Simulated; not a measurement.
# C4O4, PBE: a self-consistent calculation at fixed positions

Program: an electronic-structure code (development build), plane waves with its own PAW datasets. The cell is disordered. It was generated, and needn't be a real material.

## Input

Lengths are in Å, energies in eV and positions fractional. Keys for the starting density, mixing and convergence are left out.

```yaml
crystal:
  lattice:
    - [4.782733, -1.2352, -0.011439]
    - [0.633121, 5.793722, 0.072373]
    - [0.514399, -0.984455, 6.536021]
  atoms:
    - { symbol: C, position: [0.919653, 0.38869, 0.80699] }
    - { symbol: C, position: [0.121364, 0.766169, 0.127077] }
    - { symbol: C, position: [0.461562, 0.550219, 0.80567] }
    - { symbol: C, position: [0.784186, 0.449057, 0.388337] }
    - { symbol: O, position: [0.226003, 0.038225, 0.80924] }
    - { symbol: O, position: [0.697825, 0.041984, 0.09334] }
    - { symbol: O, position: [0.897612, 0.013372, 0.486987] }
    - { symbol: O, position: [0.381262, 0.760611, 0.470912] }
kpoints:
  mp_grid: { grid: [4, 3, 3], shift: [0.0, 0.0, 0.5] }
magnetization:
  spin_polarized: false
scf:
  occupations: { method: fermi_dirac }
  lower_state_search: "off"
hamiltonian:
  pseudopotentials: { kind: paw }
  xc: pbe
basis:
  ecutwfc: 420
```

## Result

- Free energy: -3224.8179 eV per cell, -403.1022 eV per atom (its zero depends on the PAW datasets)
- Energy extrapolated to zero smearing: -3224.5614 eV per cell
- Valence electrons: 40
- k-points at the start of the run: 19
- Spin: not polarised

Electrons near each atom are the smooth valence density's integral over a sphere (radii in Å: C 1.06, O 0.95). The spheres may overlap, only waves up to 11 Å⁻¹ are summed, and the values aren't ionic charges.

| Atom | Electrons |
|---|---|
| C 1 | 2.73 |
| C 2 | 2.69 |
| C 3 | 2.74 |
| C 4 | 2.69 |
| O 5 | 5.06 |
| O 6 | 5.08 |
| O 7 | 5.05 |
| O 8 | 5.07 |

Long-wave Fourier components of the smooth valence density, as its integral over the cell times exp(-iG·r), in electrons:

| h k l | d, Å | Re | Im |
|---|---|---|---|
| 0 0 1 | 6.547 | -2.31 | 2.41 |
| 0 1 0 | 5.731 | 8.42 | 3.36 |
| 1 0 0 | 4.867 | 1.89 | 0.92 |
| 0 1 -1 | 4.576 | -2.56 | -2.31 |
| 1 0 1 | 4.094 | 6.03 | -0.52 |
| 0 1 1 | 4.090 | 4.45 | -5.40 |
| 1 -1 0 | 3.977 | -4.04 | 3.88 |
| 1 0 -1 | 3.742 | -6.96 | -0.41 |
| 1 -1 1 | 3.659 | 0.91 | 1.22 |
| 1 1 0 | 3.491 | 9.62 | -4.24 |
| 0 0 2 | 3.274 | 4.04 | 4.06 |
| 1 -1 -1 | 3.187 | -4.66 | -8.18 |
| 1 1 -1 | 3.083 | -12.8 | 5.78 |
| 1 1 1 | 3.078 | 2.16 | 3.85 |

This state isn't known to be the ground state.
